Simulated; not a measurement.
# Si4Cu2, a composed functional: a self-consistent calculation at fixed positions

Program: an electronic-structure code (development build), plane waves with its own PAW datasets. The cell is a known structure type with other elements put in, then strained and with its atoms displaced. It was generated, and needn't be a real material.

## Input

Lengths are in Å, energies in eV and positions fractional. Keys for the starting density, mixing and convergence are left out.

```yaml
crystal:
  lattice:
    - [3.737752, -0.017694, 0.003804]
    - [-1.884199, 3.247881, -0.010587]
    - [0.009318, -0.024564, 9.162431]
  atoms:
    - { symbol: Si, position: [0.949985, 0.988609, 0.392927] }
    - { symbol: Si, position: [0.96023, 0.966321, 0.629741] }
    - { symbol: Si, position: [0.562494, 0.280951, 0.02167] }
    - { symbol: Si, position: [0.308285, 0.645812, 0.988745] }
    - { symbol: Cu, position: [0.661718, 0.323714, 0.311327] }
    - { symbol: Cu, position: [0.36301, 0.702025, 0.727421] }
kpoints:
  mp_grid: { grid: [4, 4, 1], shift: [0, 0, 0] }
magnetization:
  spin_polarized: false
scf:
  occupations: { method: fermi_dirac }
hamiltonian:
  pseudopotentials: { kind: paw }
  xc:
    exchange: pbe
    correlation: pbe
    exx: { coeff: 0.493, omega: 0.166 }
basis:
  ecutwfc: 420
```

## Result

The hybrid ran on the mesh above. Its free energy and density were then corrected to a 6×6×2 mesh, by adding the change that a PBE run showed between the two meshes.

- Free energy: -15788.7446 eV per cell, -2631.4574 eV per atom (its zero depends on the PAW datasets)
- Valence electrons: 54
- k-points at the start of the run: 10
- Spin: not polarised

Electrons near each atom are the smooth valence density's integral over a sphere (radii in Å: Si 1.40, Cu 1.40). The spheres may overlap, only waves up to 11 Å⁻¹ are summed, and the values aren't ionic charges.

| Atom | Electrons |
|---|---|
| Si 1 | 3.52 |
| Si 2 | 3.50 |
| Si 3 | 3.80 |
| Si 4 | 3.89 |
| Cu 5 | 18.77 |
| Cu 6 | 18.81 |

Long-wave Fourier components of the smooth valence density, as its integral over the cell times exp(-iG·r), in electrons:

| h k l | d, Å | Re | Im |
|---|---|---|---|
| 0 0 1 | 9.162 | -7.71 | 1.31 |
| 0 0 2 | 4.581 | -23.3 | 6.66 |
| 1 -1 0 | 3.251 | -14.4 | 0.20 |
| 0 1 0 | 3.239 | -9.78 | 1.08 |
| 1 0 0 | 3.224 | -17.0 | 1.41 |
| 1 -1 1 | 3.068 | -22.4 | 2.15 |
| 1 -1 -1 | 3.059 | 25.7 | 3.02 |
| 0 1 -1 | 3.059 | 27.1 | 0.69 |
| 0 0 3 | 3.054 | 22.9 | -7.98 |
| 0 1 1 | 3.049 | -25.9 | 4.41 |
| 1 0 -1 | 3.042 | -21.4 | -2.09 |
| 1 0 1 | 3.041 | 24.0 | -6.37 |
| 1 -1 2 | 2.657 | 22.9 | -5.93 |
| 0 1 -2 | 2.651 | -4.33 | -0.72 |

This state isn't known to be the ground state.
